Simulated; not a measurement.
# Ir2Hg5, PBE +U: a self-consistent calculation at fixed positions

Program: an electronic-structure code (development build), plane waves with its own PAW datasets. The cell is a crystal's, with a point defect. It was generated, and needn't be a real material.

## Input

Lengths are in Å, energies in eV and positions fractional. Keys for the starting density, mixing and convergence are left out.

```yaml
crystal:
  lattice:
    - [4.582689, 0.060577, -4.575389]
    - [0.037345, 4.577444, -0.023232]
    - [4.583605, 0.014112, 4.576305]
  atoms:
    - { symbol: Ir, position: [0.966772, 0.994542, 0.002351] }
    - { symbol: Ir, position: [0.475281, 0.003868, 0.488167] }
    - { symbol: Hg, position: [0.214937, 0.527031, 0.729803] }
    - { symbol: Hg, position: [0.777899, 0.502134, 0.192972] }
    - { symbol: Hg, position: [0.97861, 0.029794, 0.460258] }
    - { symbol: Hg, position: [0.470361, 0.958334, 0.031286] }
    - { symbol: Hg, position: [0.264904, 0.545143, 0.252152] }
kpoints:
  mp_grid: { grid: [3, 4, 3], shift: [0.5, 0.0, 0.0] }
magnetization:
  spin_polarized: false
scf:
  occupations: { method: methfessel_paxton, width: 0.1567 }
  lower_state_search: "off"
hamiltonian:
  pseudopotentials: { kind: paw }
  xc: pbe
  hubbard:
    projectors: all-electron-ortho-atomic
    sites: [{ species: Ir, l: d, u_eff: 2.13 }]
basis:
  ecutwfc: 420
```

## Result

- Free energy: -92928.6356 eV per cell, -13275.5194 eV per atom (its zero depends on the PAW datasets)
- Energy extrapolated to zero smearing: -92928.6367 eV per cell
- Valence electrons: 134
- k-points at the start of the run: 19
- Spin: not polarised

Electrons near each atom are the smooth valence density's integral over a sphere (radii in Å: Ir 1.40, Hg 1.40). The spheres may overlap, only waves up to 11 Å⁻¹ are summed, and the values aren't ionic charges.

| Atom | Electrons |
|---|---|
| Ir 1 | 15.56 |
| Ir 2 | 15.52 |
| Hg 3 | 18.40 |
| Hg 4 | 18.48 |
| Hg 5 | 18.44 |
| Hg 6 | 18.47 |
| Hg 7 | 18.49 |

Eigenvalues of the Hubbard occupation matrices (for one spin):

- Ir 1 5d: 0.77 0.80 0.88 0.90 0.95
- Ir 2 5d: 0.79 0.82 0.85 0.91 0.93

Long-wave Fourier components of the smooth valence density, as its integral over the cell times exp(-iG·r), in electrons:

| h k l | d, Å | Re | Im |
|---|---|---|---|
| 0 0 1 | 6.477 | 4.00 | -26.0 |
| 1 0 0 | 6.475 | 5.33 | -17.7 |
| 1 0 1 | 4.583 | 10.2 | 9.92 |
| 0 1 0 | 4.577 | 10.9 | 8.73 |
| 1 0 -1 | 4.576 | -18.1 | 5.32 |
| 1 1 0 | 3.771 | 3.09 | 7.99 |
| 0 1 1 | 3.745 | -1.28 | 12.7 |
| 0 1 -1 | 3.730 | -4.99 | 0.82 |
| 1 -1 0 | 3.705 | -11.2 | 18.9 |
| 1 1 1 | 3.265 | -18.9 | -10.9 |
| 1 1 -1 | 3.252 | 9.87 | -3.82 |
| 0 0 2 | 3.239 | 8.96 | -9.17 |
| 2 0 0 | 3.237 | 7.47 | 17.3 |
| 1 -1 -1 | 3.220 | 5.91 | -5.19 |

This state isn't known to be the ground state.
